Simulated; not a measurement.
# Au2I6Cs2, a composed functional: a self-consistent calculation at fixed positions

Program: an electronic-structure code (development build), plane waves with its own PAW datasets. The cell is a slab in vacuum. It was generated, and needn't be a real material.

## Input

Lengths are in Å, energies in eV and positions fractional. Keys for the starting density, mixing and convergence are left out.

```yaml
crystal:
  lattice:
    - [8.257417, 0.0, 0.0]
    - [4.009644, 7.658813, 0.0]
    - [0.0, 0.0, 22.18220285]
  atoms:
    - { symbol: Au, position: [0.775285, 0.785073, 0.53578647] }
    - { symbol: Au, position: [0.45583, 0.451478, 0.38319008] }
    - { symbol: I, position: [0.932385, 0.918774, 0.60175778] }
    - { symbol: I, position: [0.482818, 0.914836, 0.61053394] }
    - { symbol: I, position: [0.655052, 0.647089, 0.47149949] }
    - { symbol: I, position: [0.112072, 0.617878, 0.46539485] }
    - { symbol: I, position: [0.607968, 0.168107, 0.44271485] }
    - { symbol: I, position: [0.986391, 0.377158, 0.61680992] }
    - { symbol: Cs, position: [0.136545, 0.109123, 0.45468992] }
    - { symbol: Cs, position: [0.467082, 0.430042, 0.61331942] }
kpoints:
  mp_grid: { grid: [3, 3, 1], shift: [0.5, 0.0, 0.0] }
magnetization:
  spin_polarized: false
scf:
  occupations: { method: fermi_dirac }
  lower_state_search: "off"
hamiltonian:
  pseudopotentials: { kind: paw }
  xc: { exchange: b88, correlation: lda }
efield:
  axis: 3
  dipole_correction: true
basis:
  ecutwfc: 420
```

## Result

- Free energy: -83661.6013 eV per cell, -8366.1601 eV per atom (its zero depends on the PAW datasets)
- Energy extrapolated to zero smearing: -83661.5399 eV per cell
- Valence electrons: 158
- k-points at the start of the run: 5
- Spin: not polarised

Electrons near each atom are the smooth valence density's integral over a sphere (radii in Å: Au 1.40, I 1.40, Cs 1.40). The spheres may overlap, only waves up to 11 Å⁻¹ are summed, and the values aren't ionic charges.

| Atom | Electrons |
|---|---|
| Au 1 | 18.04 |
| Au 2 | 17.72 |
| I 3 | 15.16 |
| I 4 | 15.08 |
| I 5 | 15.30 |
| I 6 | 15.06 |
| I 7 | 15.12 |
| I 8 | 15.08 |
| Cs 9 | 6.68 |
| Cs 10 | 6.68 |

Long-wave Fourier components of the smooth valence density, as the integral over the cell of the density times exp(-iG·r), in electrons:

| h k l | d, Å | Re | Im |
|---|---|---|---|
| 0 0 1 | 22.182 | -135 | 14.5 |
| 0 0 2 | 11.091 | 77.9 | -18.0 |
| 0 1 0 | 7.659 | -11.3 | 18.1 |
| 0 0 3 | 7.394 | -15.0 | 7.06 |
| 1 0 0 | 7.316 | -10.9 | 24.1 |
| 0 1 1 | 7.239 | -0.42 | -2.99 |
| 0 1 -1 | 7.239 | 17.7 | -36.4 |
| 1 1 0 | 7.221 | -13.5 | 20.4 |
| 1 0 1 | 6.947 | 0.20 | -5.25 |
| 1 0 -1 | 6.947 | 15.2 | -41.5 |
| 1 1 1 | 6.867 | 27.0 | -36.8 |
| 1 1 -1 | 6.867 | 1.76 | -0.22 |
| 0 1 2 | 6.302 | 12.9 | -3.03 |
| 0 1 -2 | 6.302 | -18.6 | 49.3 |

This state isn't known to be the ground state.
